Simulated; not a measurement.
# Cs2Br6Lu, r2SCAN: a self-consistent calculation at fixed positions

Program: an electronic-structure code (development build), plane waves with its own PAW datasets. The cell is a known structure type with other elements put in, at an estimated volume. It was generated, and needn't be a real material.

## Input

Lengths are in Å, energies in eV and positions fractional. Keys for the starting density, mixing and convergence are left out.

```yaml
crystal:
  lattice:
    - [0.0, 5.295174, 5.295174]
    - [5.295174, 0.0, 5.295174]
    - [5.295174, 5.295174, 0.0]
  atoms:
    - { symbol: Cs, position: [0.25, 0.25, 0.25] }
    - { symbol: Cs, position: [0.75, 0.75, 0.75] }
    - { symbol: Br, position: [0.76, 0.24, 0.24] }
    - { symbol: Br, position: [0.24, 0.76, 0.24] }
    - { symbol: Br, position: [0.24, 0.76, 0.76] }
    - { symbol: Br, position: [0.76, 0.24, 0.76] }
    - { symbol: Br, position: [0.24, 0.24, 0.76] }
    - { symbol: Br, position: [0.76, 0.76, 0.24] }
    - { symbol: Lu, position: [0.0, 0.0, 0.0] }
kpoints:
  mp_grid: { grid: [3, 3, 3], shift: [0.0, 0.0, 0.0] }
magnetization:
  spin_polarized: false
scf:
  occupations: { method: fermi_dirac }
  lower_state_search: "off"
hamiltonian:
  pseudopotentials: { kind: paw }
  xc: r2scan
basis:
  ecutwfc: 500
```

## Result

- Free energy: -42888.2704 eV per cell, -4765.3634 eV per atom (its zero depends on the PAW datasets)
- Energy extrapolated to zero smearing: -42888.1475 eV per cell
- Valence electrons: 85
- k-points at the start of the run: 4
- Spin: not polarised

Electrons near each atom are the smooth valence density's integral over a sphere (radii in Å: Cs 1.40, Br 1.40, Lu 1.40). The spheres may overlap, only waves up to 11 Å⁻¹ are summed, and the values aren't ionic charges.

| Atom | Electrons |
|---|---|
| Cs 1 | 6.68 |
| Cs 2 | 6.68 |
| Br 3 | 6.16 |
| Br 4 | 6.16 |
| Br 5 | 6.16 |
| Br 6 | 6.16 |
| Br 7 | 6.16 |
| Br 8 | 6.16 |
| Lu 9 | 23.25 |

Long-wave Fourier components of the smooth valence density, as its integral over the cell times exp(-iG·r), in electrons:

| h k l | d, Å | Re | Im |
|---|---|---|---|
| 0 0 1 | 6.114 | 24.4 | 0.00 |
| 0 1 0 | 6.114 | 24.4 | 0.00 |
| 1 0 0 | 6.114 | 24.4 | 0.00 |
| 1 1 1 | 6.114 | 24.4 | 0.00 |
| 0 1 1 | 5.295 | 20.3 | 0.00 |
| 1 0 1 | 5.295 | 20.3 | 0.00 |
| 1 1 0 | 5.295 | 20.3 | 0.00 |
| 0 1 -1 | 3.744 | 19.9 | 0.00 |
| 1 0 -1 | 3.744 | 19.9 | 0.00 |
| 1 1 2 | 3.744 | 19.9 | 0.00 |
| 1 2 1 | 3.744 | 19.9 | 0.00 |
| 1 -1 0 | 3.744 | 19.9 | 0.00 |
| 2 1 1 | 3.744 | 19.9 | 0.00 |
| 0 1 2 | 3.193 | 17.4 | 0.00 |

This state isn't known to be the ground state.
